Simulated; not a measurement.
# U, PBE0: a self-consistent calculation at fixed positions

Program: an electronic-structure code (development build), plane waves with its own PAW datasets. The cell is a known structure type with other elements put in, at an estimated volume. It was generated, and needn't be a real material.

## Input

Lengths are in Å, energies in eV and positions fractional. Keys for the starting density, mixing and convergence are left out.

```yaml
crystal:
  lattice:
    - [-1.894666, 1.894666, 1.894666]
    - [1.894666, -1.894666, 1.894666]
    - [1.894666, 1.894666, -1.894666]
  atoms:
    - { symbol: U, position: [0.0, 0.0, 0.0] }
kpoints:
  mp_grid: { grid: [4, 4, 4], shift: [0, 0, 0] }
magnetization:
  spin_polarized: false
scf:
  occupations: { method: fermi_dirac }
hamiltonian:
  pseudopotentials: { kind: paw }
  xc: pbe0
basis:
  ecutwfc: 420
```

## Result

The hybrid ran on the mesh above. Its free energy and density were then corrected to a 7×7×7 mesh, by adding the change that a PBE run showed between the two meshes.

- Free energy: -14084.6281 eV per cell, -14084.6281 eV per atom (its zero depends on the PAW datasets)
- Valence electrons: 14
- Spin: not polarised

Electrons near each atom are the smooth valence density's integral over a sphere (radii in Å: U 1.40). The spheres may overlap, only waves up to 11 Å⁻¹ are summed, and the values aren't ionic charges.

| Atom | Electrons |
|---|---|
| U 1 | 10.94 |

Long-wave Fourier components of the smooth valence density, as the integral over the cell of the density times exp(-iG·r), in electrons:

| h k l | d, Å | Re | Im |
|---|---|---|---|
| 0 0 1 | 2.679 | 4.27 | 0.00 |
| 0 1 0 | 2.679 | 4.27 | 0.00 |
| 0 1 -1 | 2.679 | 4.27 | 0.00 |
| 1 0 0 | 2.679 | 4.27 | 0.00 |
| 1 0 -1 | 2.679 | 4.27 | 0.00 |
| 1 -1 0 | 2.679 | 4.27 | 0.00 |
| 1 -1 -1 | 1.895 | 1.45 | 0.00 |
| 1 1 -1 | 1.895 | 1.45 | 0.00 |
| 1 -1 1 | 1.895 | 1.45 | 0.00 |
| 2 -1 0 | 1.547 | 0.45 | 0.00 |
| 2 -1 -1 | 1.547 | 0.34 | 0.00 |
| 0 1 1 | 1.547 | 0.45 | 0.00 |
| 0 1 -2 | 1.547 | 0.34 | 0.00 |
| 0 2 -1 | 1.547 | 0.43 | 0.00 |

A later search on this cell and these settings reached a lower state, so the state above isn't the ground state.
